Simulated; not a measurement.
# Cl6B2, a composed functional: a self-consistent calculation at fixed positions

Program: an electronic-structure code (development build), plane waves with its own PAW datasets. The cell is a crystal's, with a point defect. It was generated, and needn't be a real material.

## Input

Lengths are in Å, energies in eV and positions fractional. Keys for the starting density, mixing and convergence are left out.

```yaml
crystal:
  lattice:
    - [3.088828, 5.359468, 0.045356]
    - [-3.119707, 5.377296, 0.074434]
    - [-0.031326, 0.074507, 6.610156]
  atoms:
    - { symbol: Cl, position: [0.054392, 0.322344, 0.256066] }
    - { symbol: Cl, position: [0.690016, 0.365393, 0.760429] }
    - { symbol: Cl, position: [0.629081, 0.048788, 0.244219] }
    - { symbol: B, position: [0.952935, 0.654448, 0.734971] }
    - { symbol: Cl, position: [0.347588, 0.601157, 0.241106] }
    - { symbol: Cl, position: [0.366379, 0.954619, 0.760928] }
    - { symbol: B, position: [0.336589, 0.315591, 0.242507] }
    - { symbol: Cl, position: [0.662906, 0.674106, 0.761731] }
kpoints:
  mp_grid: { grid: [4, 4, 3], shift: [0.0, 0.0, 0.5] }
magnetization:
  spin_polarized: false
scf:
  occupations: { method: fermi_dirac }
  lower_state_search: "off"
hamiltonian:
  pseudopotentials: { kind: paw }
  xc: { exchange: { b88: 0.62, rpbe: 0.38 }, correlation: lyp }
basis:
  ecutwfc: 420
```

## Result

- Free energy: -6814.6256 eV per cell, -851.8282 eV per atom (its zero depends on the PAW datasets)
- Energy extrapolated to zero smearing: -6814.5580 eV per cell
- Valence electrons: 48
- k-points at the start of the run: 26
- Spin: not polarised

Electrons near each atom are the smooth valence density's integral over a sphere (radii in Å: Cl 1.28, B 1.15). The spheres may overlap, only waves up to 11 Å⁻¹ are summed, and the values aren't ionic charges.

| Atom | Electrons |
|---|---|
| Cl 1 | 6.35 |
| Cl 2 | 6.52 |
| Cl 3 | 6.35 |
| B 4 | 2.55 |
| Cl 5 | 6.30 |
| Cl 6 | 6.59 |
| B 7 | 3.42 |
| Cl 8 | 7.38 |

Long-wave Fourier components of the smooth valence density, as its integral over the cell times exp(-iG·r), in electrons:

| h k l | d, Å | Re | Im |
|---|---|---|---|
| 0 0 1 | 6.609 | 1.43 | -0.06 |
| 0 1 0 | 5.387 | -4.63 | -1.31 |
| 1 1 0 | 5.367 | -4.02 | -5.35 |
| 1 0 0 | 5.361 | -9.25 | 2.00 |
| 0 1 1 | 4.216 | -8.05 | 0.53 |
| 1 1 1 | 4.213 | 13.1 | 0.19 |
| 1 0 1 | 4.170 | -10.2 | -2.76 |
| 1 0 -1 | 4.157 | 7.80 | 3.19 |
| 0 1 -1 | 4.137 | 8.03 | -0.11 |
| 1 1 -1 | 4.121 | -12.2 | -0.97 |
| 0 0 2 | 3.304 | -26.1 | 0.71 |
| 1 2 0 | 3.108 | -4.36 | 1.50 |
| 1 -1 0 | 3.104 | -4.15 | 2.62 |
| 2 1 0 | 3.093 | -3.44 | -0.86 |

This state isn't known to be the ground state.
